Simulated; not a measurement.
# LiCd2Si2, r2SCAN: a self-consistent calculation at fixed positions

Program: an electronic-structure code (development build), plane waves with its own PAW datasets. The cell is a known structure type with other elements put in, at an estimated volume. It was generated, and needn't be a real material.

## Input

Lengths are in Å, energies in eV and positions fractional. Keys for the starting density, mixing and convergence are left out.

```yaml
crystal:
  lattice:
    - [0.0, 4.295336, 0.0]
    - [4.295336, 0.0, 0.0]
    - [2.147668, 2.147668, -4.928779]
  atoms:
    - { symbol: Li, position: [0.0, 0.0, 0.0] }
    - { symbol: Cd, position: [0.75, 0.25, 0.5] }
    - { symbol: Cd, position: [0.25, 0.75, 0.5] }
    - { symbol: Si, position: [0.375, 0.375, 0.25] }
    - { symbol: Si, position: [0.625, 0.625, 0.75] }
kpoints:
  mp_grid: { grid: [5, 5, 4], shift: [0.5, 0.5, 0.5] }
magnetization:
  spin_polarized: false
scf:
  occupations: { method: fermi_dirac }
  lower_state_search: "off"
hamiltonian:
  pseudopotentials: { kind: paw }
  xc: r2scan
basis:
  ecutwfc: 500
```

## Result

- Free energy: -18017.8831 eV per cell, -3603.5766 eV per atom (its zero depends on the PAW datasets)
- Energy extrapolated to zero smearing: -18017.8615 eV per cell
- Valence electrons: 51
- k-points at the start of the run: 30
- Spin: not polarised

Electrons near each atom are the smooth valence density's integral over a sphere (radii in Å: Li 1.40, Cd 1.40, Si 1.40). The spheres may overlap, only waves up to 11 Å⁻¹ are summed, and the values aren't ionic charges.

| Atom | Electrons |
|---|---|
| Li 1 | 2.35 |
| Cd 2 | 19.17 |
| Cd 3 | 19.17 |
| Si 4 | 3.58 |
| Si 5 | 3.58 |

Long-wave Fourier components of the smooth valence density, as its integral over the cell times exp(-iG·r), in electrons:

| h k l | d, Å | Re | Im |
|---|---|---|---|
| 0 0 1 | 4.929 | -31.6 | 0.00 |
| 0 1 0 | 3.938 | -0.74 | 0.00 |
| 0 1 1 | 3.938 | -0.74 | 0.00 |
| 1 0 0 | 3.938 | -0.74 | 0.00 |
| 1 0 1 | 3.938 | -0.74 | 0.00 |
| 1 1 1 | 3.037 | -23.2 | 0.00 |
| 1 -1 0 | 3.037 | -23.1 | 0.00 |
| 0 1 2 | 2.610 | 2.61 | 0.00 |
| 0 1 -1 | 2.610 | 2.61 | 0.00 |
| 1 0 2 | 2.610 | 2.61 | 0.00 |
| 1 0 -1 | 2.610 | 2.61 | 0.00 |
| 1 1 0 | 2.586 | 25.6 | 0.00 |
| 1 1 2 | 2.586 | 25.6 | 0.00 |
| 1 -1 1 | 2.586 | 25.6 | 0.00 |

This state isn't known to be the ground state.
